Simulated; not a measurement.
# Y2C4, PBE: a self-consistent calculation at fixed positions

Program: an electronic-structure code (development build), plane waves with its own PAW datasets. The cell is strained, with displaced atoms. It was generated, and needn't be a real material.

## Input

Lengths are in Å, energies in eV and positions fractional. Keys for the starting density, mixing and convergence are left out.

```yaml
crystal:
  lattice:
    - [-1.953847, 5.463668, 3.149645]
    - [3.790503, -0.048678, 0.017138]
    - [1.856492, 1.813591, -3.193891]
  atoms:
    - { symbol: "Y", position: [0.996628, 0.992665, 0.976699] }
    - { symbol: "Y", position: [0.505407, 0.026862, 0.522765] }
    - { symbol: C, position: [0.196856, 0.373915, 0.423624] }
    - { symbol: C, position: [0.703023, 0.404648, 0.936928] }
    - { symbol: C, position: [0.312488, 0.619108, 0.094885] }
    - { symbol: C, position: [0.798118, 0.581847, 0.589956] }
kpoints:
  mp_grid: { grid: [3, 6, 5], shift: [0.0, 0.0, 0.0] }
magnetization:
  spin_polarized: false
scf:
  occupations: { method: fermi_dirac }
  lower_state_search: "off"
hamiltonian:
  pseudopotentials: { kind: paw }
  xc: pbe
basis:
  ecutwfc: 420
```

## Result

- Free energy: -8701.4716 eV per cell, -1450.2453 eV per atom (its zero depends on the PAW datasets)
- Energy extrapolated to zero smearing: -8701.4441 eV per cell
- Valence electrons: 38
- k-points at the start of the run: 46
- Spin: not polarised

Electrons near each atom are the smooth valence density's integral over a sphere (radii in Å: Y 1.40, C 1.06). The spheres may overlap, only waves up to 11 Å⁻¹ are summed, and the values aren't ionic charges.

| Atom | Electrons |
|---|---|
| Y 1 | 8.87 |
| Y 2 | 8.89 |
| C 3 | 3.94 |
| C 4 | 3.95 |
| C 5 | 3.94 |
| C 6 | 3.96 |

Long-wave Fourier components of the smooth valence density, as its integral over the cell times exp(-iG·r), in electrons:

| h k l | d, Å | Re | Im |
|---|---|---|---|
| 1 0 0 | 6.289 | -0.17 | 0.66 |
| 0 0 1 | 3.692 | 0.03 | 1.57 |
| 1 -1 0 | 3.294 | 0.06 | -1.23 |
| 0 1 0 | 3.271 | 3.42 | -0.98 |
| 1 -1 -1 | 3.246 | 3.61 | 0.44 |
| 0 1 1 | 3.216 | 0.16 | 3.42 |
| 1 0 -1 | 3.191 | 12.4 | -0.02 |
| 1 0 1 | 3.176 | 3.69 | 0.60 |
| 2 0 0 | 3.144 | 3.31 | 0.11 |
| 2 -1 0 | 2.659 | 17.3 | -0.10 |
| 2 -1 -1 | 2.638 | 0.18 | -1.27 |
| 1 1 0 | 2.623 | 0.19 | 0.23 |
| 1 1 1 | 2.591 | 16.2 | -0.99 |
| 2 0 -1 | 2.400 | 0.04 | -0.42 |

This state isn't known to be the ground state.
